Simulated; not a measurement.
# Gd2O4V, PBE: a self-consistent calculation at fixed positions

Program: an electronic-structure code (development build), plane waves with its own PAW datasets. The cell is a known structure type with other elements put in, then strained and with its atoms displaced. It was generated, and needn't be a real material.

## Input

Lengths are in Å, energies in eV and positions fractional. Keys for the starting density, mixing and convergence are left out.

```yaml
crystal:
  lattice:
    - [-0.025771, 3.625094, 0.114507]
    - [3.642578, -0.025771, 0.059344]
    - [1.71369, 1.616906, -5.821319]
  atoms:
    - { symbol: Gd, position: [0.350175, 0.368435, 0.304624] }
    - { symbol: Gd, position: [0.647861, 0.64629, 0.708003] }
    - { symbol: O, position: [0.528504, 0.008525, 0.984138] }
    - { symbol: O, position: [0.018151, 0.520342, 0.980645] }
    - { symbol: V, position: [0.003418, 0.015748, 0.995943] }
    - { symbol: O, position: [0.182388, 0.16644, 0.668642] }
    - { symbol: O, position: [0.857678, 0.877893, 0.315981] }
kpoints:
  mp_grid: { grid: [5, 5, 3], shift: [0.5, 0.0, 0.5] }
magnetization:
  spin_polarized: false
scf:
  occupations: { method: fermi_dirac }
  lower_state_search: "off"
hamiltonian:
  pseudopotentials: { kind: paw }
  xc: pbe
basis:
  ecutwfc: 420
```

## Result

- Free energy: -23841.8809 eV per cell, -3405.9830 eV per atom (its zero depends on the PAW datasets)
- Energy extrapolated to zero smearing: -23841.1595 eV per cell
- Valence electrons: 73
- k-points at the start of the run: 38
- Spin: not polarised

Electrons near each atom are the smooth valence density's integral over a sphere (radii in Å: Gd 1.40, O 0.95, V 1.40). The spheres may overlap, only waves up to 11 Å⁻¹ are summed, and the values aren't ionic charges.

| Atom | Electrons |
|---|---|
| Gd 1 | 16.06 |
| Gd 2 | 16.06 |
| O 3 | 5.90 |
| O 4 | 5.89 |
| V 5 | 14.66 |
| O 6 | 5.75 |
| O 7 | 5.73 |

Long-wave Fourier components of the smooth valence density, as its integral over the cell times exp(-iG·r), in electrons:

| h k l | d, Å | Re | Im |
|---|---|---|---|
| 0 0 1 | 5.897 | 8.30 | 1.66 |
| 1 0 0 | 3.523 | 0.12 | -0.62 |
| 0 1 0 | 3.512 | -0.20 | -0.68 |
| 0 1 1 | 3.447 | 0.52 | 0.30 |
| 1 0 1 | 3.401 | 0.31 | 0.53 |
| 0 0 2 | 2.949 | -5.54 | 3.20 |
| 1 0 -1 | 2.750 | 18.0 | 2.14 |
| 0 1 -1 | 2.716 | 17.5 | 0.87 |
| 0 1 2 | 2.628 | 17.2 | -2.15 |
| 1 -1 0 | 2.587 | 25.8 | 2.11 |
| 1 0 2 | 2.583 | 16.7 | -0.37 |
| 1 1 1 | 2.547 | 25.2 | -2.83 |
| 1 1 0 | 2.398 | -7.01 | 1.81 |
| 1 -1 -1 | 2.388 | -10.7 | 1.21 |

This state isn't known to be the ground state.
